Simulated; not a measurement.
# Pr2Fe2O6As2BrGdBi2, PBE: a self-consistent calculation at fixed positions

Program: an electronic-structure code (development build), plane waves with its own PAW datasets. The cell is a stack of two films. It was generated, and needn't be a real material.

## Input

Lengths are in Å, energies in eV and positions fractional. Keys for the starting density, mixing and convergence are left out.

```yaml
crystal:
  lattice:
    - [4.030312, -0.038094, -0.071676]
    - [-0.038094, 3.889405, 0.044124]
    - [-0.332478, 0.204677, 18.31414]
  atoms:
    - { symbol: Pr, position: [0.23367, 0.072489, 0.184311] }
    - { symbol: Pr, position: [0.730993, 0.596753, 0.052653] }
    - { symbol: Fe, position: [0.742906, 0.070316, 0.35541] }
    - { symbol: Fe, position: [0.232941, 0.587672, 0.355012] }
    - { symbol: O, position: [0.738237, 0.083629, 0.118274] }
    - { symbol: O, position: [0.238285, 0.596367, 0.117681] }
    - { symbol: As, position: [0.235179, 0.093643, 0.434805] }
    - { symbol: As, position: [0.736086, 0.572424, 0.278543] }
    - { symbol: O, position: [0.191774, 0.760356, 0.720302] }
    - { symbol: O, position: [0.679214, 0.257584, 0.720189] }
    - { symbol: O, position: [0.199426, 0.761304, 0.869965] }
    - { symbol: O, position: [0.683216, 0.242166, 0.868112] }
    - { symbol: Br, position: [0.688464, 0.767862, 0.551411] }
    - { symbol: Gd, position: [0.686167, 0.762623, 0.795994] }
    - { symbol: Bi, position: [0.190414, 0.262175, 0.657652] }
    - { symbol: Bi, position: [0.181885, 0.257918, 0.929796] }
kpoints:
  mp_grid: { grid: [5, 5, 1], shift: [0.5, 0.5, 0.5] }
magnetization:
  spin_polarized: false
scf:
  occupations: { method: fermi_dirac }
  lower_state_search: "off"
hamiltonian:
  pseudopotentials: { kind: paw }
  xc: pbe
basis:
  ecutwfc: 420
```

## Result

- Free energy: -72857.7190 eV per cell, -4553.6074 eV per atom (its zero depends on the PAW datasets)
- Energy extrapolated to zero smearing: -72856.8586 eV per cell
- Valence electrons: 179
- k-points at the start of the run: 13
- Spin: not polarised

Electrons near each atom are the smooth valence density's integral over a sphere (radii in Å: Pr 1.40, Fe 1.40, O 0.95, As 1.40, Br 1.40, Gd 1.40, Bi 1.40). The spheres may overlap, only waves up to 11 Å⁻¹ are summed, and the values aren't ionic charges.

| Atom | Electrons |
|---|---|
| Pr 1 | 10.51 |
| Pr 2 | 10.59 |
| Fe 3 | 15.70 |
| Fe 4 | 15.70 |
| O 5 | 5.71 |
| O 6 | 5.71 |
| As 7 | 14.01 |
| As 8 | 14.30 |
| O 9 | 5.65 |
| O 10 | 5.65 |
| O 11 | 5.65 |
| O 12 | 5.63 |
| Br 13 | 6.02 |
| Gd 14 | 15.87 |
| Bi 15 | 12.64 |
| Bi 16 | 12.83 |

Long-wave Fourier components of the smooth valence density, as its integral over the cell times exp(-iG·r), in electrons:

| h k l | d, Å | Re | Im |
|---|---|---|---|
| 0 0 1 | 18.302 | -0.25 | -11.1 |
| 0 0 2 | 9.151 | -26.3 | 28.5 |
| 0 0 3 | 6.101 | 15.8 | -20.6 |
| 0 0 4 | 4.575 | -29.9 | -3.51 |
| 1 0 0 | 4.028 | 1.06 | -2.76 |
| 1 0 -1 | 3.963 | -1.85 | 10.7 |
| 1 0 1 | 3.905 | 1.33 | 7.12 |
| 0 1 0 | 3.888 | 1.55 | -1.52 |
| 0 1 1 | 3.820 | -9.08 | 5.76 |
| 0 1 -1 | 3.786 | -10.9 | 0.97 |
| 1 0 -2 | 3.736 | 6.61 | -15.3 |
| 0 0 5 | 3.660 | -11.4 | 11.1 |
| 1 0 2 | 3.639 | 2.80 | -17.2 |
| 0 1 2 | 3.607 | 2.70 | -9.40 |

This state isn't known to be the ground state.
